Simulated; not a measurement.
# Ni2F12Pt2, PBE +U: a self-consistent calculation at fixed positions

Program: an electronic-structure code (development build), plane waves with its own PAW datasets. The cell matches entry 1536617 of the Crystallography Open Database, at 0.970 times its volume per atom.

## Input

Lengths are in Å, energies in eV and positions fractional. Keys for the starting density, mixing and convergence are left out.

```yaml
crystal:
  lattice:
    - [2.44009588, -1.40879158, 9.02785981]
    - [-2.44009588, 1.40879158, 4.5139299]
    - [2.44009588, 4.22637475, 0.0]
  atoms:
    - { symbol: Ni, position: [0.0, 0.5, 0.5] }
    - { symbol: Ni, position: [0.5, 0.5, 0.0] }
    - { symbol: F, position: [0.062, 0.627, 0.18] }
    - { symbol: F, position: [0.562, 0.627, 0.68] }
    - { symbol: F, position: [0.2545, 0.242, 0.6275] }
    - { symbol: F, position: [0.7545, 0.242, 0.1275] }
    - { symbol: F, position: [0.4345, 0.882, 0.1925] }
    - { symbol: F, position: [0.9345, 0.882, 0.6925] }
    - { symbol: F, position: [0.438, 0.373, 0.32] }
    - { symbol: F, position: [0.938, 0.373, 0.82] }
    - { symbol: F, position: [0.2455, 0.758, 0.8725] }
    - { symbol: F, position: [0.7455, 0.758, 0.3725] }
    - { symbol: F, position: [0.0655, 0.118, 0.3075] }
    - { symbol: F, position: [0.5655, 0.118, 0.8075] }
    - { symbol: Pt, position: [0.0, 0.0, 0.0] }
    - { symbol: Pt, position: [0.5, 0.0, 0.5] }
kpoints:
  mp_grid: { grid: [3, 5, 4], shift: [0.5, 0.0, 0.5] }
magnetization:
  spin_polarized: true
scf:
  occupations: { method: fermi_dirac }
hamiltonian:
  pseudopotentials: { kind: paw }
  xc: pbe
  hubbard:
    projectors: all-electron-ortho-atomic
    sites: [{ species: Ni, l: d, u: 3.72, j: 0.59 }]
basis:
  ecutwfc: 420
```

## Result

- Free energy: -46414.4006 eV per cell, -2900.9000 eV per atom (its zero depends on the PAW datasets)
- Energy extrapolated to zero smearing: -46414.4005 eV per cell
- Valence electrons: 156
- k-points at the start of the run: 30
- Spin: collinear
- Total spin moment of the cell: about 4.0 μB

Electrons near each atom are the smooth valence density's integral over a sphere (radii in Å: Ni 1.38, F 0.96, Pt 1.40). The spheres may overlap, only waves up to 11 Å⁻¹ are summed, and the values aren't ionic charges. The spin moments are the program's own, from other spheres that don't overlap.

| Atom | Electrons | Spin moment, μB |
|---|---|---|
| Ni 1 | 18.00 | 1.68 |
| Ni 2 | 18.00 | 1.68 |
| F 3 | 6.79 | 0.03 |
| F 4 | 6.79 | 0.03 |
| F 5 | 6.79 | 0.03 |
| F 6 | 6.79 | 0.03 |
| F 7 | 6.79 | 0.03 |
| F 8 | 6.79 | 0.03 |
| F 9 | 6.79 | 0.03 |
| F 10 | 6.79 | 0.03 |
| F 11 | 6.79 | 0.03 |
| F 12 | 6.79 | 0.03 |
| F 13 | 6.79 | 0.03 |
| F 14 | 6.79 | 0.03 |
| Pt 15 | 18.16 | 0.04 |
| Pt 16 | 18.16 | 0.04 |

Long-wave Fourier components of the smooth valence density, as its integral over the cell times exp(-iG·r), in electrons:

| h k l | d, Å | Re | Im |
|---|---|---|---|
| 2 1 0 | 4.514 | -2.74 | 0.00 |
| 1 0 -1 | 4.035 | -1.63 | 0.00 |
| 1 0 1 | 4.034 | -1.63 | 0.00 |
| 0 1 0 | 4.034 | -1.63 | 0.00 |
| 1 1 1 | 3.585 | 62.0 | 0.00 |
| 2 0 0 | 3.585 | 62.0 | 0.00 |
| 1 1 -1 | 3.585 | 62.0 | 0.00 |
| 3 1 -1 | 2.642 | 35.9 | 0.00 |
| 3 1 1 | 2.642 | 35.9 | 0.00 |
| 2 2 0 | 2.642 | 35.9 | 0.00 |
| 0 0 2 | 2.440 | 14.2 | 0.00 |
| 1 -1 -1 | 2.440 | 14.2 | 0.00 |
| 1 -1 1 | 2.440 | 14.2 | 0.00 |
| 3 2 1 | 2.280 | -8.87 | 0.00 |

This state isn't known to be the ground state.
